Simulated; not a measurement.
# YIr, RPBE with spin-orbit coupling: a self-consistent calculation at fixed positions

Program: an electronic-structure code (development build), plane waves with its own PAW datasets. The cell is a known structure type with other elements put in, then strained and with its atoms displaced. It was generated, and needn't be a real material.

## Input

Lengths are in Å, energies in eV and positions fractional. Keys for the starting density, mixing and convergence are left out.

```yaml
crystal:
  lattice:
    - [3.623936, 0.023078, -0.039995]
    - [0.023078, 3.506767, 0.026283]
    - [-0.039995, 0.026283, 3.733603]
  atoms:
    - { symbol: "Y", position: [0.480529, 0.50232, 0.497166] }
    - { symbol: Ir, position: [0.020189, 0.969653, 0.010122] }
kpoints:
  mp_grid: { grid: [5, 5, 5], shift: [0.5, 0.5, 0.0] }
magnetization:
  noncollinear: true
  spin_orbit: true
scf:
  occupations: { method: fermi_dirac }
hamiltonian:
  pseudopotentials: { kind: paw_fr }
  xc: rpbe
basis:
  ecutwfc: 420
```

## Result

- Free energy: -15837.8934 eV per cell, -7918.9467 eV per atom (its zero depends on the PAW datasets)
- Energy extrapolated to zero smearing: -15837.8640 eV per cell
- Valence electrons: 28
- k-points at the start of the run: 63
- Spin: spinor wavefunctions, with every site's spin moment under 0.01 μB

Electrons near each atom are the smooth valence density's integral over a sphere (radii in Å: Y 1.40, Ir 1.40). The spheres may overlap, only waves up to 11 Å⁻¹ are summed, and the values aren't ionic charges.

| Atom | Electrons |
|---|---|
| Y 1 | 8.84 |
| Ir 2 | 15.70 |

Long-wave Fourier components of the smooth valence density, as its integral over the cell times exp(-iG·r), in electrons:

| h k l | d, Å | Re | Im |
|---|---|---|---|
| 0 0 1 | 3.733 | 5.44 | -0.89 |
| 1 0 0 | 3.623 | 5.30 | -2.29 |
| 0 1 0 | 3.506 | 5.06 | 2.29 |
| 1 0 -1 | 2.629 | 12.9 | -0.08 |
| 0 1 1 | 2.575 | 12.6 | 1.07 |
| 1 0 1 | 2.572 | 12.4 | -0.99 |
| 0 1 -1 | 2.537 | 12.1 | 1.94 |
| 1 1 0 | 2.536 | 12.4 | 0.97 |
| 1 -1 0 | 2.503 | 11.7 | -1.97 |
| 1 -1 -1 | 2.104 | 2.80 | -1.92 |
| 1 1 -1 | 2.102 | 2.94 | 0.50 |
| 1 1 1 | 2.093 | 2.98 | -0.39 |
| 1 -1 1 | 2.055 | 2.47 | -2.65 |
| 0 0 2 | 1.866 | 7.30 | -0.54 |

This state isn't known to be the ground state.
